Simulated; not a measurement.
# ClBi2O4Al, B3LYP: a self-consistent calculation at fixed positions

Program: an electronic-structure code (development build), plane waves with its own PAW datasets. The cell is a known structure type with other elements put in, then strained and with its atoms displaced. It was generated, and needn't be a real material.

## Input

Lengths are in Å, energies in eV and positions fractional. Keys for the starting density, mixing and convergence are left out.

```yaml
crystal:
  lattice:
    - [3.908807, -0.040435, 0.027611]
    - [-0.040435, 3.822799, 0.019803]
    - [0.063893, 0.045825, 8.845643]
  atoms:
    - { symbol: Cl, position: [0.018321, 0.985481, 0.497577] }
    - { symbol: Bi, position: [0.507855, 0.493009, 0.727066] }
    - { symbol: Bi, position: [0.502194, 0.512931, 0.276053] }
    - { symbol: O, position: [0.500338, 0.002375, 0.837273] }
    - { symbol: O, position: [0.001333, 0.494968, 0.842522] }
    - { symbol: O, position: [0.49791, 0.988694, 0.15275] }
    - { symbol: O, position: [0.005569, 0.496805, 0.155487] }
    - { symbol: Al, position: [0.986404, 0.0127, 0.990061] }
kpoints:
  mp_grid: { grid: [3, 3, 1], shift: [0, 0, 0] }
magnetization:
  spin_polarized: false
scf:
  occupations: { method: gaussian, width: 0.1203 }
hamiltonian:
  pseudopotentials: { kind: paw }
  xc: b3lyp
basis:
  ecutwfc: 420
```

## Result

The hybrid ran on the mesh above. Its free energy and density were then corrected to a 5×5×2 mesh, by adding the change that a BLYP run showed between the two meshes.

- Free energy: -28728.2334 eV per cell, -3591.0292 eV per atom (its zero depends on the PAW datasets)
- Valence electrons: 64
- k-points at the start of the run: 5
- Spin: not polarised

Electrons near each atom are the smooth valence density's integral over a sphere (radii in Å: Cl 1.28, Bi 1.40, O 0.95, Al 1.40). The spheres may overlap, only waves up to 11 Å⁻¹ are summed, and the values aren't ionic charges.

| Atom | Electrons |
|---|---|
| Cl 1 | 6.23 |
| Bi 2 | 12.81 |
| Bi 3 | 12.74 |
| O 4 | 5.74 |
| O 5 | 5.71 |
| O 6 | 5.69 |
| O 7 | 5.67 |
| Al 8 | 1.47 |

Long-wave Fourier components of the smooth valence density, as its integral over the cell times exp(-iG·r), in electrons:

| h k l | d, Å | Re | Im |
|---|---|---|---|
| 0 0 1 | 8.845 | 4.52 | 0.28 |
| 0 0 2 | 4.422 | -22.3 | 0.31 |
| 1 0 0 | 3.908 | -14.0 | -0.14 |
| 0 1 0 | 3.822 | -13.8 | 0.73 |
| 1 0 1 | 3.594 | -1.21 | 0.14 |
| 1 0 -1 | 3.556 | -0.20 | 0.51 |
| 0 1 1 | 3.522 | 0.65 | -0.41 |
| 0 1 -1 | 3.495 | -2.33 | -0.56 |
| 1 0 2 | 2.950 | 18.4 | -0.73 |
| 0 0 3 | 2.948 | -13.8 | -1.33 |
| 1 0 -2 | 2.908 | 18.3 | -0.76 |
| 0 1 2 | 2.907 | 18.0 | -0.27 |
| 0 1 -2 | 2.877 | 17.5 | 0.37 |
| 1 -1 0 | 2.762 | 0.32 | -0.17 |

This state isn't known to be the ground state.
